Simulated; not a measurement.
# P6Te6Sr3, r2SCAN: a self-consistent calculation at fixed positions

Program: an electronic-structure code (development build), plane waves with its own PAW datasets. The cell is a slab in vacuum. It was generated, and needn't be a real material.

## Input

Lengths are in Å, energies in eV and positions fractional. Keys for the starting density, mixing and convergence are left out.

```yaml
crystal:
  lattice:
    - [4.788068, 0.0, 0.0]
    - [2.318689, -5.968468, 0.0]
    - [0.0, 0.0, 28.94234039]
  atoms:
    - { symbol: P, position: [0.251861, 0.405307, 0.35280348] }
    - { symbol: P, position: [0.16483, 0.697081, 0.48486042] }
    - { symbol: P, position: [0.009781, 0.003867, 0.64314484] }
    - { symbol: P, position: [0.460611, 0.003894, 0.38619188] }
    - { symbol: P, position: [0.335068, 0.31437, 0.52375149] }
    - { symbol: P, position: [0.250597, 0.622509, 0.67866579] }
    - { symbol: Te, position: [0.664733, 0.64181, 0.34460877] }
    - { symbol: Te, position: [0.593347, 0.943992, 0.48987123] }
    - { symbol: Te, position: [0.466158, 0.228677, 0.63366954] }
    - { symbol: Te, position: [0.134157, 0.780733, 0.40096783] }
    - { symbol: Te, position: [0.931269, 0.135197, 0.56442203] }
    - { symbol: Te, position: [0.859435, 0.392925, 0.70631262] }
    - { symbol: Sr, position: [0.023887, 0.026139, 0.29368738] }
    - { symbol: Sr, position: [0.803176, 0.326311, 0.44487498] }
    - { symbol: Sr, position: [0.687653, 0.683671, 0.58408407] }
kpoints:
  mp_grid: { grid: [4, 3, 1], shift: [0.0, 0.5, 0.0] }
magnetization:
  spin_polarized: false
scf:
  occupations: { method: fermi_dirac, width: 0.0494 }
  lower_state_search: "off"
hamiltonian:
  pseudopotentials: { kind: paw }
  xc: r2scan
efield:
  axis: 3
  dipole_correction: true
basis:
  ecutwfc: 500
```

## Result

- Free energy: -57184.4452 eV per cell, -3812.2963 eV per atom (its zero depends on the PAW datasets)
- Energy extrapolated to zero smearing: -57184.4031 eV per cell
- Valence electrons: 156
- k-points at the start of the run: 7
- Spin: not polarised

Electrons near each atom are the smooth valence density's integral over a sphere (radii in Å: P 1.39, Te 1.40, Sr 1.40). The spheres may overlap, only waves up to 11 Å⁻¹ are summed, and the values aren't ionic charges.

| Atom | Electrons |
|---|---|
| P 1 | 4.35 |
| P 2 | 4.46 |
| P 3 | 4.57 |
| P 4 | 4.55 |
| P 5 | 4.48 |
| P 6 | 4.18 |
| Te 7 | 14.23 |
| Te 8 | 14.26 |
| Te 9 | 14.14 |
| Te 10 | 14.30 |
| Te 11 | 14.25 |
| Te 12 | 13.97 |
| Sr 13 | 7.93 |
| Sr 14 | 8.00 |
| Sr 15 | 7.99 |

Long-wave Fourier components of the smooth valence density, as its integral over the cell times exp(-iG·r), in electrons:

| h k l | d, Å | Re | Im |
|---|---|---|---|
| 0 0 1 | 28.942 | -109 | 3.49 |
| 0 0 2 | 14.471 | 18.9 | -0.38 |
| 0 0 3 | 9.647 | 31.2 | -4.41 |
| 0 0 4 | 7.236 | -20.0 | 1.51 |
| 0 1 0 | 5.968 | 6.75 | -4.24 |
| 0 1 1 | 5.846 | 16.6 | -7.46 |
| 0 1 -1 | 5.846 | -40.8 | 7.76 |
| 0 0 5 | 5.788 | -6.57 | 6.85 |
| 0 1 2 | 5.518 | -13.6 | 2.02 |
| 0 1 -2 | 5.518 | 54.6 | 7.70 |
| 0 1 3 | 5.076 | -2.04 | 16.1 |
| 0 1 -3 | 5.076 | -36.2 | -18.6 |
| 0 0 6 | 4.824 | 10.0 | -8.34 |
| 0 1 4 | 4.604 | 9.68 | -18.0 |

This state isn't known to be the ground state.
